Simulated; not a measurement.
# H2O4In2, HSE06: a self-consistent calculation at fixed positions

Program: an electronic-structure code (development build), plane waves with its own PAW datasets. The cell matches entry 1527723 of the Crystallography Open Database, at 0.996 times its volume per atom.

## Input

Lengths are in Å, energies in eV and positions fractional. Keys for the starting density, mixing and convergence are left out.

```yaml
crystal:
  lattice:
    - [5.252665, 0.0, 0.0]
    - [0.0, 4.553642, 0.0]
    - [0.0, 0.0, 3.26544]
  atoms:
    - { symbol: H, position: [0.52, 0.213, 0.0] }
    - { symbol: H, position: [0.02, 0.787, 0.5] }
    - { symbol: O, position: [0.636, 0.018, 0.0] }
    - { symbol: O, position: [0.136, 0.982, 0.5] }
    - { symbol: O, position: [0.362, 0.478, 0.0] }
    - { symbol: O, position: [0.862, 0.522, 0.5] }
    - { symbol: In, position: [0.0, 0.26438, 0.0] }
    - { symbol: In, position: [0.5, 0.73562, 0.5] }
kpoints:
  mp_grid: { grid: [2, 3, 4], shift: [0, 0, 0] }
magnetization:
  spin_polarized: false
scf:
  occupations: { method: fermi_dirac, width: 0.0454 }
hamiltonian:
  pseudopotentials: { kind: paw }
  xc: hse06
basis:
  ecutwfc: 420
```

## Result

The hybrid ran on the mesh above. Its free energy and density were then corrected to a 4×4×6 mesh, by adding the change that a PBE run showed between the two meshes.

- Free energy: -13505.3093 eV per cell, -1688.1637 eV per atom (its zero depends on the PAW datasets)
- Valence electrons: 52
- k-points at the start of the run: 12
- Spin: not polarised

Electrons near each atom are the smooth valence density's integral over a sphere (radii in Å: H 0.66, O 0.95, In 1.40). The spheres may overlap, only waves up to 11 Å⁻¹ are summed, and the values aren't ionic charges.

| Atom | Electrons |
|---|---|
| H 1 | 0.87 |
| H 2 | 0.87 |
| O 3 | 5.85 |
| O 4 | 5.85 |
| O 5 | 5.77 |
| O 6 | 5.77 |
| In 7 | 11.62 |
| In 8 | 11.62 |

Long-wave Fourier components of the smooth valence density, as its integral over the cell times exp(-iG·r), in electrons:

| h k l | d, Å | Re | Im |
|---|---|---|---|
| 0 1 0 | 4.554 | -1.49 | 0.00 |
| 1 1 0 | 3.441 | -0.03 | -13.9 |
| 1 -1 0 | 3.441 | 0.03 | 13.9 |
| 1 0 1 | 2.773 | 1.89 | 0.00 |
| 1 0 -1 | 2.773 | 1.89 | 0.00 |
| 0 1 1 | 2.654 | 0.00 | -16.4 |
| 0 1 -1 | 2.654 | 0.00 | -16.4 |
| 2 0 0 | 2.626 | 11.8 | -0.23 |
| 1 1 1 | 2.369 | -1.35 | 11.3 |
| 1 1 -1 | 2.369 | -1.35 | 11.3 |
| 1 -1 1 | 2.369 | -1.35 | 11.3 |
| 1 -1 -1 | 2.369 | -1.35 | 11.3 |
| 0 2 0 | 2.277 | 1.93 | 0.00 |
| 2 1 0 | 2.275 | -0.69 | -14.1 |

This state isn't known to be the ground state.
